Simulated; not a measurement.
# Zn2Na2Sb2, HSE06: a self-consistent calculation at fixed positions

Program: an electronic-structure code (development build), plane waves with its own PAW datasets. The cell is strained, with displaced atoms. It was generated, and needn't be a real material.

## Input

Lengths are in Å, energies in eV and positions fractional. Keys for the starting density, mixing and convergence are left out.

```yaml
crystal:
  lattice:
    - [4.422179, -0.04912, -0.07872]
    - [-0.04912, 4.465418, 0.036338]
    - [-0.132795, 0.0613, 7.440456]
  atoms:
    - { symbol: Zn, position: [0.768751, 0.245616, 0.510037] }
    - { symbol: Zn, position: [0.236484, 0.725455, 0.50438] }
    - { symbol: Na, position: [0.246805, 0.227856, 0.164176] }
    - { symbol: Na, position: [0.731933, 0.718079, 0.845179] }
    - { symbol: Sb, position: [0.22243, 0.21351, 0.743393] }
    - { symbol: Sb, position: [0.700612, 0.748147, 0.276077] }
kpoints:
  mp_grid: { grid: [2, 2, 1], shift: [0, 0, 0] }
magnetization:
  spin_polarized: false
scf:
  occupations: { method: fermi_dirac }
hamiltonian:
  pseudopotentials: { kind: paw }
  xc: hse06
basis:
  ecutwfc: 420
```

## Result

The hybrid ran on the mesh above. Its free energy and density were then corrected to a 4×4×3 mesh, by adding the change that a PBE run showed between the two meshes.

- Free energy: -22590.7626 eV per cell, -3765.1271 eV per atom (its zero depends on the PAW datasets)
- Valence electrons: 72
- k-points at the start of the run: 4
- Spin: not polarised

Electrons near each atom are the smooth valence density's integral over a sphere (radii in Å: Zn 1.40, Na 1.40, Sb 1.40). The spheres may overlap, only waves up to 11 Å⁻¹ are summed, and the values aren't ionic charges.

| Atom | Electrons |
|---|---|
| Zn 1 | 11.09 |
| Zn 2 | 11.07 |
| Na 3 | 8.26 |
| Na 4 | 8.25 |
| Sb 5 | 13.23 |
| Sb 6 | 13.20 |

Long-wave Fourier components of the smooth valence density, as the integral over the cell of the density times exp(-iG·r), in electrons:

| h k l | d, Å | Re | Im |
|---|---|---|---|
| 0 0 1 | 7.436 | -16.1 | 0.93 |
| 0 1 0 | 4.464 | 0.81 | 0.11 |
| 1 0 0 | 4.419 | -0.24 | -0.46 |
| 1 0 -1 | 3.860 | -9.95 | -5.22 |
| 0 1 1 | 3.854 | 10.1 | -0.44 |
| 0 1 -1 | 3.801 | -8.37 | -1.36 |
| 1 0 1 | 3.741 | 5.98 | 3.47 |
| 0 0 2 | 3.718 | -7.88 | 1.18 |
| 1 -1 0 | 3.175 | 14.5 | 2.73 |
| 1 1 0 | 3.107 | -13.3 | -8.42 |
| 1 -1 -1 | 2.960 | 19.2 | -2.48 |
| 1 0 -2 | 2.896 | 17.5 | 3.26 |
| 1 -1 1 | 2.882 | 24.4 | -3.34 |
| 1 1 -1 | 2.881 | -22.8 | -3.57 |

This state isn't known to be the ground state.
